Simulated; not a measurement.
# YRu2As2, r2SCAN: a self-consistent calculation at fixed positions

Program: an electronic-structure code (development build), plane waves with its own PAW datasets. The cell is a known structure type with other elements put in, then strained and with its atoms displaced. It was generated, and needn't be a real material.

## Input

Lengths are in Å, energies in eV and positions fractional. Keys for the starting density, mixing and convergence are left out.

```yaml
crystal:
  lattice:
    - [-0.058698, 4.291917, 0.078066]
    - [4.397166, -0.058698, -0.027561]
    - [2.200859, 2.027031, -4.906205]
  atoms:
    - { symbol: "Y", position: [0.073849, 0.017107, 0.973877] }
    - { symbol: Ru, position: [0.819494, 0.288316, 0.542735] }
    - { symbol: Ru, position: [0.283519, 0.787916, 0.502819] }
    - { symbol: As, position: [0.348286, 0.299624, 0.304591] }
    - { symbol: As, position: [0.56099, 0.586166, 0.774007] }
kpoints:
  mp_grid: { grid: [5, 5, 4], shift: [0.5, 0.5, 0.0] }
magnetization:
  spin_polarized: false
scf:
  occupations: { method: cold, width: 0.0417 }
  lower_state_search: "off"
hamiltonian:
  pseudopotentials: { kind: paw }
  xc: r2scan
basis:
  ecutwfc: 500
```

## Result

- Free energy: -25371.0256 eV per cell, -5074.2051 eV per atom (its zero depends on the PAW datasets)
- Energy extrapolated to zero smearing: -25371.0257 eV per cell
- Valence electrons: 73
- k-points at the start of the run: 51
- Spin: not polarised

Electrons near each atom are the smooth valence density's integral over a sphere (radii in Å: Y 1.40, Ru 1.40, As 1.40). The spheres may overlap, only waves up to 11 Å⁻¹ are summed, and the values aren't ionic charges.

| Atom | Electrons |
|---|---|
| Y 1 | 8.82 |
| Ru 2 | 15.48 |
| Ru 3 | 15.72 |
| As 4 | 15.03 |
| As 5 | 14.71 |

Long-wave Fourier components of the smooth valence density, as its integral over the cell times exp(-iG·r), in electrons:

| h k l | d, Å | Re | Im |
|---|---|---|---|
| 0 0 1 | 4.929 | -20.4 | 5.66 |
| 0 1 1 | 4.033 | -7.12 | -2.63 |
| 0 1 0 | 3.997 | -6.85 | -5.85 |
| 1 0 0 | 3.986 | -8.98 | -9.13 |
| 1 0 1 | 3.882 | -11.2 | 0.08 |
| 1 -1 0 | 3.111 | 5.09 | -1.69 |
| 1 1 1 | 3.030 | 8.92 | 18.3 |
| 1 -1 -1 | 2.673 | 23.7 | -0.79 |
| 1 0 -1 | 2.655 | 14.7 | 3.78 |
| 0 1 2 | 2.647 | 14.5 | 1.28 |
| 0 1 -1 | 2.617 | 14.6 | 7.72 |
| 1 1 0 | 2.601 | 17.7 | -11.4 |
| 1 -1 1 | 2.591 | 14.5 | -2.61 |
| 1 0 2 | 2.564 | 24.5 | -7.26 |

This state isn't known to be the ground state.
